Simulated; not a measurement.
# S2CuSc, PBE with spin-orbit coupling: a self-consistent calculation at fixed positions

Program: an electronic-structure code (development build), plane waves with its own PAW datasets. The cell is strained, with displaced atoms. It was generated, and needn't be a real material.

## Input

Lengths are in Å, energies in eV and positions fractional. Keys for the starting density, mixing and convergence are left out.

```yaml
crystal:
  lattice:
    - [1.903314, 3.257567, -0.029147]
    - [-1.822254, 3.210768, -0.042154]
    - [0.021247, -0.067241, 6.174338]
  atoms:
    - { symbol: S, position: [0.337104, 0.338129, 0.783808] }
    - { symbol: S, position: [0.672357, 0.640852, 0.273197] }
    - { symbol: Cu, position: [0.292822, 0.334138, 0.402596], spin: 1, spin_axis: [0.00344, -0.01089, 0.99993] }
    - { symbol: Sc, position: [0.003107, 0.99161, 0.016424] }
kpoints:
  mp_grid: { grid: [6, 6, 3], shift: [0.0, 0.0, 0.5] }
magnetization:
  noncollinear: true
  spin_orbit: true
scf:
  occupations: { method: fermi_dirac }
hamiltonian:
  pseudopotentials: { kind: paw_fr }
  xc: pbe
basis:
  ecutwfc: 420
```

## Result

- Free energy: -10570.5974 eV per cell, -2642.6493 eV per atom (its zero depends on the PAW datasets)
- Energy extrapolated to zero smearing: -10570.5967 eV per cell
- Valence electrons: 42
- k-points at the start of the run: 108
- Spin: spinor wavefunctions, with every site's spin moment under 0.01 μB

Electrons near each atom are the smooth valence density's integral over a sphere (radii in Å: S 1.32, Cu 1.40, Sc 1.40). The spheres may overlap, only waves up to 11 Å⁻¹ are summed, and the values aren't ionic charges.

| Atom | Electrons |
|---|---|
| S 1 | 5.41 |
| S 2 | 5.58 |
| Cu 3 | 18.79 |
| Sc 4 | 9.54 |

Long-wave Fourier components of the smooth valence density, as the integral over the cell of the density times exp(-iG·r), in electrons:

| h k l | d, Å | Re | Im |
|---|---|---|---|
| 0 0 1 | 6.173 | -4.88 | -11.1 |
| 1 0 0 | 3.263 | -0.29 | -14.6 |
| 1 1 0 | 3.233 | -6.35 | 10.9 |
| 0 1 0 | 3.193 | -4.38 | -12.8 |
| 0 0 2 | 3.087 | 6.10 | 14.5 |
| 1 0 -1 | 2.890 | 12.7 | 8.94 |
| 1 1 -1 | 2.890 | 12.6 | -12.3 |
| 1 0 1 | 2.879 | 5.24 | 11.8 |
| 0 1 -1 | 2.856 | 14.9 | 5.84 |
| 1 1 1 | 2.838 | 15.5 | -2.37 |
| 0 1 1 | 2.816 | 8.37 | 13.3 |
| 1 1 -2 | 2.257 | 11.4 | 12.9 |
| 1 0 -2 | 2.248 | -6.76 | 0.26 |
| 0 1 -2 | 2.238 | -6.44 | 4.01 |

This state isn't known to be the ground state.
